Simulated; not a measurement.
# Pr2O6Co2, PBE: a self-consistent calculation at fixed positions

Program: an electronic-structure code (development build), plane waves with its own PAW datasets. The cell is strained, with displaced atoms. It was generated, and needn't be a real material.

## Input

Lengths are in Å, energies in eV and positions fractional. Keys for the starting density, mixing and convergence are left out.

```yaml
crystal:
  lattice:
    - [3.808547, 0.01987, -3.749117]
    - [-0.032384, 3.802796, -0.052254]
    - [3.810656, -0.084638, 3.751226]
  atoms:
    - { symbol: Pr, position: [0.019321, 0.975014, 0.995118] }
    - { symbol: Pr, position: [0.515147, 0.010481, 0.511176] }
    - { symbol: O, position: [0.24669, 0.489902, 0.255154] }
    - { symbol: O, position: [0.752995, 0.485216, 0.746478] }
    - { symbol: O, position: [0.255148, 0.49223, 0.74955] }
    - { symbol: O, position: [0.75083, 0.503363, 0.248905] }
    - { symbol: O, position: [0.01149, 0.000125, 0.51546] }
    - { symbol: O, position: [0.498383, 0.002914, 0.003093] }
    - { symbol: Co, position: [0.990725, 0.49274, 0.487574] }
    - { symbol: Co, position: [0.512155, 0.494771, 0.007605] }
kpoints:
  mp_grid: { grid: [4, 5, 4], shift: [0.0, 0.0, 0.5] }
magnetization:
  spin_polarized: false
scf:
  occupations: { method: fermi_dirac }
  lower_state_search: "off"
hamiltonian:
  pseudopotentials: { kind: paw }
  xc: pbe
basis:
  ecutwfc: 420
```

## Result

- Free energy: -27531.1302 eV per cell, -2753.1130 eV per atom (its zero depends on the PAW datasets)
- Energy extrapolated to zero smearing: -27530.6651 eV per cell
- Valence electrons: 96
- k-points at the start of the run: 40
- Spin: not polarised

Electrons near each atom are the smooth valence density's integral over a sphere (radii in Å: Pr 1.40, O 0.95, Co 1.39). The spheres may overlap, only waves up to 11 Å⁻¹ are summed, and the values aren't ionic charges.

| Atom | Electrons |
|---|---|
| Pr 1 | 10.30 |
| Pr 2 | 10.30 |
| O 3 | 5.70 |
| O 4 | 5.72 |
| O 5 | 5.67 |
| O 6 | 5.74 |
| O 7 | 5.69 |
| O 8 | 5.69 |
| Co 9 | 18.22 |
| Co 10 | 18.08 |

Long-wave Fourier components of the smooth valence density, as its integral over the cell times exp(-iG·r), in electrons:

| h k l | d, Å | Re | Im |
|---|---|---|---|
| 0 0 1 | 5.345 | -0.20 | -0.49 |
| 1 0 0 | 5.343 | 0.04 | 1.30 |
| 1 0 1 | 3.809 | -22.7 | -1.28 |
| 0 1 0 | 3.801 | -22.9 | -1.44 |
| 1 0 -1 | 3.749 | -23.0 | -0.61 |
| 0 1 -1 | 3.145 | -0.23 | -1.15 |
| 1 1 0 | 3.109 | -0.12 | -1.01 |
| 1 -1 0 | 3.086 | -0.17 | -3.42 |
| 0 1 1 | 3.052 | 0.56 | 3.91 |
| 1 -1 1 | 2.714 | 24.5 | -2.22 |
| 1 1 -1 | 2.707 | 24.8 | -1.01 |
| 0 0 2 | 2.672 | 24.2 | -0.62 |
| 2 0 0 | 2.672 | 24.0 | -2.65 |
| 1 1 1 | 2.668 | 24.1 | 1.73 |

This state isn't known to be the ground state.
